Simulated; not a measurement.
# NGe, PBE: a self-consistent calculation at fixed positions

Program: an electronic-structure code (development build), plane waves with its own PAW datasets. The system is an isolated atom, molecule or cluster in a periodic box.

## Input

Lengths are in Å, energies in eV and positions fractional. Keys for the starting density, mixing and convergence are left out.

```yaml
crystal:
  lattice:
    - [9.746552, 0.0, 0.0]
    - [0.0, 11.162455, 0.0]
    - [0.0, 0.0, 12.362021]
  atoms:
    - { symbol: "N", position: [0.174456, 0.166421, 0.161244] }
    - { symbol: Ge, position: [0.10248, 0.03095, 0.232235] }
kpoints:
  mp_grid: { grid: [1, 1, 1], shift: [0.0, 0.0, 0.0] }
magnetization:
  spin_polarized: false
scf:
  occupations: { method: fermi_dirac }
  lower_state_search: "off"
hamiltonian:
  pseudopotentials: { kind: paw }
  xc: pbe
basis:
  ecutwfc: 420
```

## Result

- Free energy: -4673.8103 eV per cell, -2336.9052 eV per atom (its zero depends on the PAW datasets)
- Energy extrapolated to zero smearing: -4673.6788 eV per cell
- Valence electrons: 19
- k-points at the start of the run: 1
- Spin: not polarised

Electrons near each atom are the smooth valence density's integral over a sphere (radii in Å: N 1.02, Ge 1.40). The spheres may overlap, only waves up to 11 Å⁻¹ are summed, and the values aren't ionic charges.

| Atom | Electrons |
|---|---|
| N 1 | 4.39 |
| Ge 2 | 12.73 |

Long-wave Fourier components of the smooth valence density, as its integral over the cell times exp(-iG·r), in electrons:

| h k l | d, Å | Re | Im |
|---|---|---|---|
| 0 0 1 | 12.362 | 4.22 | -17.6 |
| 0 1 0 | 11.162 | 15.5 | -6.99 |
| 1 0 0 | 9.747 | 12.8 | -12.4 |
| 0 1 1 | 8.285 | -3.40 | -17.2 |
| 0 1 -1 | 8.285 | 8.83 | 12.1 |
| 1 0 1 | 7.654 | -9.01 | -15.2 |
| 1 0 -1 | 7.654 | 13.6 | 8.87 |
| 1 1 0 | 7.342 | 5.81 | -13.5 |
| 1 -1 0 | 7.342 | 16.3 | -5.77 |
| 1 1 1 | 6.312 | -13.0 | -9.19 |
| 1 1 -1 | 6.312 | 12.0 | 2.88 |
| 1 -1 1 | 6.312 | -1.81 | -15.8 |
| 1 -1 -1 | 6.312 | 9.31 | 14.4 |
| 0 0 2 | 6.181 | -14.1 | -6.95 |

This state isn't known to be the ground state.
